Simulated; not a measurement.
# Cl8Pd2Ag4, PBE: a self-consistent calculation at fixed positions

Program: an electronic-structure code (development build), plane waves with its own PAW datasets. The cell is strained, with displaced atoms. It was generated, and needn't be a real material.

## Input

Lengths are in Å, energies in eV and positions fractional. Keys for the starting density, mixing and convergence are left out.

```yaml
crystal:
  lattice:
    - [5.059803, 3.904561, -0.030935]
    - [5.102067, -3.957518, 0.085545]
    - [-0.043729, 0.116871, -7.937792]
  atoms:
    - { symbol: Cl, position: [0.748233, 0.771511, 0.982908] }
    - { symbol: Cl, position: [0.726213, 0.714676, 0.479236] }
    - { symbol: Cl, position: [0.223766, 0.279143, 0.975924] }
    - { symbol: Cl, position: [0.278455, 0.233946, 0.521581] }
    - { symbol: Pd, position: [0.047013, 0.95717, 0.996768] }
    - { symbol: Pd, position: [0.498099, 0.504691, 0.495517] }
    - { symbol: Ag, position: [0.942612, 0.542567, 0.756984] }
    - { symbol: Ag, position: [0.540053, 0.992487, 0.262279] }
    - { symbol: Ag, position: [0.036083, 0.480554, 0.245615] }
    - { symbol: Ag, position: [0.463093, 0.002749, 0.737679] }
    - { symbol: Cl, position: [0.80775, 0.188725, 0.814751] }
    - { symbol: Cl, position: [0.686058, 0.36412, 0.283621] }
    - { symbol: Cl, position: [0.185351, 0.812503, 0.221019] }
    - { symbol: Cl, position: [0.288179, 0.742237, 0.708084] }
kpoints:
  mp_grid: { grid: [3, 3, 3], shift: [0.5, 0.5, 0.0] }
magnetization:
  spin_polarized: false
scf:
  occupations: { method: fermi_dirac }
  lower_state_search: "off"
hamiltonian:
  pseudopotentials: { kind: paw }
  xc: pbe
basis:
  ecutwfc: 420
```

## Result

- Free energy: -52947.7954 eV per cell, -3781.9854 eV per atom (its zero depends on the PAW datasets)
- Energy extrapolated to zero smearing: -52947.7693 eV per cell
- Valence electrons: 168
- k-points at the start of the run: 14
- Spin: not polarised

Electrons near each atom are the smooth valence density's integral over a sphere (radii in Å: Cl 1.28, Pd 1.40, Ag 1.40). The spheres may overlap, only waves up to 11 Å⁻¹ are summed, and the values aren't ionic charges.

| Atom | Electrons |
|---|---|
| Cl 1 | 6.22 |
| Cl 2 | 6.31 |
| Cl 3 | 6.17 |
| Cl 4 | 6.22 |
| Pd 5 | 17.32 |
| Pd 6 | 17.51 |
| Ag 7 | 17.93 |
| Ag 8 | 17.84 |
| Ag 9 | 17.92 |
| Ag 10 | 18.12 |
| Cl 11 | 6.20 |
| Cl 12 | 6.40 |
| Cl 13 | 6.37 |
| Cl 14 | 6.33 |

Long-wave Fourier components of the smooth valence density, as its integral over the cell times exp(-iG·r), in electrons:

| h k l | d, Å | Re | Im |
|---|---|---|---|
| 0 0 1 | 7.935 | -0.73 | 1.06 |
| 0 1 0 | 6.248 | -0.53 | 8.97 |
| 1 0 0 | 6.186 | -1.52 | -2.45 |
| 1 1 0 | 5.080 | -33.4 | -3.99 |
| 0 1 -1 | 4.982 | 31.5 | -2.26 |
| 1 0 1 | 4.918 | 37.8 | -1.93 |
| 1 0 -1 | 4.840 | 36.6 | -3.14 |
| 0 1 1 | 4.839 | 24.7 | 6.57 |
| 1 1 -1 | 4.300 | -6.88 | 4.30 |
| 1 1 1 | 4.258 | 9.85 | 0.99 |
| 0 0 2 | 3.967 | -29.2 | 5.46 |
| 1 -1 0 | 3.930 | -24.0 | -12.0 |
| 1 -1 1 | 3.563 | 8.83 | -2.71 |
| 1 -1 -1 | 3.481 | -11.2 | -3.62 |

This state isn't known to be the ground state.
